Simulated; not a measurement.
# Dy2Ni4, PBE: a self-consistent calculation at fixed positions

Program: an electronic-structure code (development build), plane waves with its own PAW datasets. The cell is a known structure type with other elements put in, at an estimated volume. It was generated, and needn't be a real material.

## Input

Lengths are in Å, energies in eV and positions fractional. Keys for the starting density, mixing and convergence are left out.

```yaml
crystal:
  lattice:
    - [0.0, 3.644399, 3.644399]
    - [3.644399, 0.0, 3.644399]
    - [3.644399, 3.644399, 0.0]
  atoms:
    - { symbol: Dy, position: [0.0, 0.0, 0.0] }
    - { symbol: Dy, position: [0.25, 0.25, 0.25] }
    - { symbol: Ni, position: [0.625, 0.625, 0.625] }
    - { symbol: Ni, position: [0.125, 0.625, 0.625] }
    - { symbol: Ni, position: [0.625, 0.625, 0.125] }
    - { symbol: Ni, position: [0.625, 0.125, 0.625] }
kpoints:
  mp_grid: { grid: [4, 4, 4], shift: [0.0, 0.0, 0.0] }
magnetization:
  spin_polarized: false
scf:
  occupations: { method: fermi_dirac }
  lower_state_search: "off"
hamiltonian:
  pseudopotentials: { kind: paw }
  xc: pbe
basis:
  ecutwfc: 420
```

## Result

- Free energy: -44564.8827 eV per cell, -7427.4804 eV per atom (its zero depends on the PAW datasets)
- Energy extrapolated to zero smearing: -44564.0514 eV per cell
- Valence electrons: 112
- k-points at the start of the run: 8
- Spin: not polarised

Electrons near each atom are the smooth valence density's integral over a sphere (radii in Å: Dy 1.40, Ni 1.38). The spheres may overlap, only waves up to 11 Å⁻¹ are summed, and the values aren't ionic charges.

| Atom | Electrons |
|---|---|
| Dy 1 | 18.06 |
| Dy 2 | 18.06 |
| Ni 3 | 17.65 |
| Ni 4 | 17.65 |
| Ni 5 | 17.65 |
| Ni 6 | 17.65 |

Long-wave Fourier components of the smooth valence density, as its integral over the cell times exp(-iG·r), in electrons:

| h k l | d, Å | Re | Im |
|---|---|---|---|
| 0 0 1 | 4.208 | -6.52 | 6.52 |
| 0 1 0 | 4.208 | -6.52 | 6.52 |
| 1 0 0 | 4.208 | -6.52 | 6.52 |
| 1 1 1 | 4.208 | -6.52 | -6.52 |
| 0 1 -1 | 2.577 | 22.4 | 0.00 |
| 1 0 -1 | 2.577 | 22.4 | 0.00 |
| 1 2 1 | 2.577 | 22.4 | 0.00 |
| 1 -1 0 | 2.577 | 22.4 | 0.00 |
| 2 1 1 | 2.577 | 22.4 | 0.00 |
| 1 1 2 | 2.577 | 22.4 | 0.00 |
| 0 2 1 | 2.198 | 25.6 | 25.6 |
| 2 0 1 | 2.198 | 25.6 | 25.6 |
| 0 1 2 | 2.198 | 25.6 | 25.6 |
| 1 0 2 | 2.198 | 25.6 | 25.6 |

This state isn't known to be the ground state.
